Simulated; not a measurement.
# Ta6B6, a composed functional: a self-consistent calculation at fixed positions

Program: an electronic-structure code (development build), plane waves with its own PAW datasets. The cell is a slab in vacuum. It was generated, and needn't be a real material.

## Input

Lengths are in Å, energies in eV and positions fractional. Keys for the starting density, mixing and convergence are left out.

```yaml
crystal:
  lattice:
    - [3.243086, 0.0, 0.0]
    - [0.117929, -6.504444, 0.0]
    - [0.0, 0.0, 21.83784252]
  atoms:
    - { symbol: Ta, position: [0.731959, 0.549262, 0.39215215] }
    - { symbol: Ta, position: [0.767036, 0.873248, 0.49645754] }
    - { symbol: Ta, position: [0.786096, 0.272722, 0.61072453] }
    - { symbol: Ta, position: [0.212666, 0.868649, 0.39399663] }
    - { symbol: Ta, position: [0.321998, 0.276808, 0.49922307] }
    - { symbol: Ta, position: [0.222804, 0.647809, 0.58862258] }
    - { symbol: B, position: [0.734361, 0.141691, 0.41103203] }
    - { symbol: B, position: [0.79185, 0.540783, 0.50799127] }
    - { symbol: B, position: [0.776177, 0.933709, 0.61076741] }
    - { symbol: B, position: [0.258614, 0.274431, 0.38923259] }
    - { symbol: B, position: [0.268509, 0.642611, 0.48158025] }
    - { symbol: B, position: [0.253942, 0.002303, 0.58334641] }
kpoints:
  mp_grid: { grid: [6, 3, 1], shift: [0.0, 0.0, 0.0] }
magnetization:
  spin_polarized: false
scf:
  occupations: { method: fermi_dirac, width: 0.0718 }
  lower_state_search: "off"
hamiltonian:
  pseudopotentials: { kind: paw }
  xc: { exchange: { rpw86: 0.75, rpbe: 0.25 }, correlation: pbe }
efield:
  axis: 3
  dipole_correction: true
  amplitude: 0.111
basis:
  ecutwfc: 420
```

## Result

- Free energy: -60884.6979 eV per cell, -5073.7248 eV per atom (its zero depends on the PAW datasets)
- Energy extrapolated to zero smearing: -60884.6355 eV per cell
- Valence electrons: 96
- k-points at the start of the run: 10
- Spin: not polarised

Electrons near each atom are the smooth valence density's integral over a sphere (radii in Å: Ta 1.40, B 1.15). The spheres may overlap, only waves up to 11 Å⁻¹ are summed, and the values aren't ionic charges.

| Atom | Electrons |
|---|---|
| Ta 1 | 11.27 |
| Ta 2 | 11.66 |
| Ta 3 | 11.17 |
| Ta 4 | 11.44 |
| Ta 5 | 11.32 |
| Ta 6 | 11.28 |
| B 7 | 2.92 |
| B 8 | 3.31 |
| B 9 | 3.09 |
| B 10 | 2.86 |
| B 11 | 3.39 |
| B 12 | 3.14 |

Long-wave Fourier components of the smooth valence density, as the integral over the cell of the density times exp(-iG·r), in electrons:

| h k l | d, Å | Re | Im |
|---|---|---|---|
| 0 0 1 | 21.838 | -81.8 | -1.62 |
| 0 0 2 | 10.919 | 46.8 | 1.97 |
| 0 0 3 | 7.279 | -8.52 | -0.73 |
| 0 1 0 | 6.504 | -3.29 | 5.66 |
| 0 1 1 | 6.234 | 8.49 | -5.35 |
| 0 1 -1 | 6.234 | -4.12 | -4.46 |
| 0 1 2 | 5.588 | -8.35 | 4.01 |
| 0 1 -2 | 5.588 | 9.38 | 1.66 |
| 0 0 4 | 5.460 | -16.5 | -1.25 |
| 0 1 3 | 4.850 | 2.98 | -2.15 |
| 0 1 -3 | 4.850 | -9.79 | 2.10 |
| 0 0 5 | 4.368 | 21.0 | 2.63 |
| 0 1 4 | 4.182 | 4.55 | 0.03 |
| 0 1 -4 | 4.182 | 5.81 | -5.63 |

This state isn't known to be the ground state.
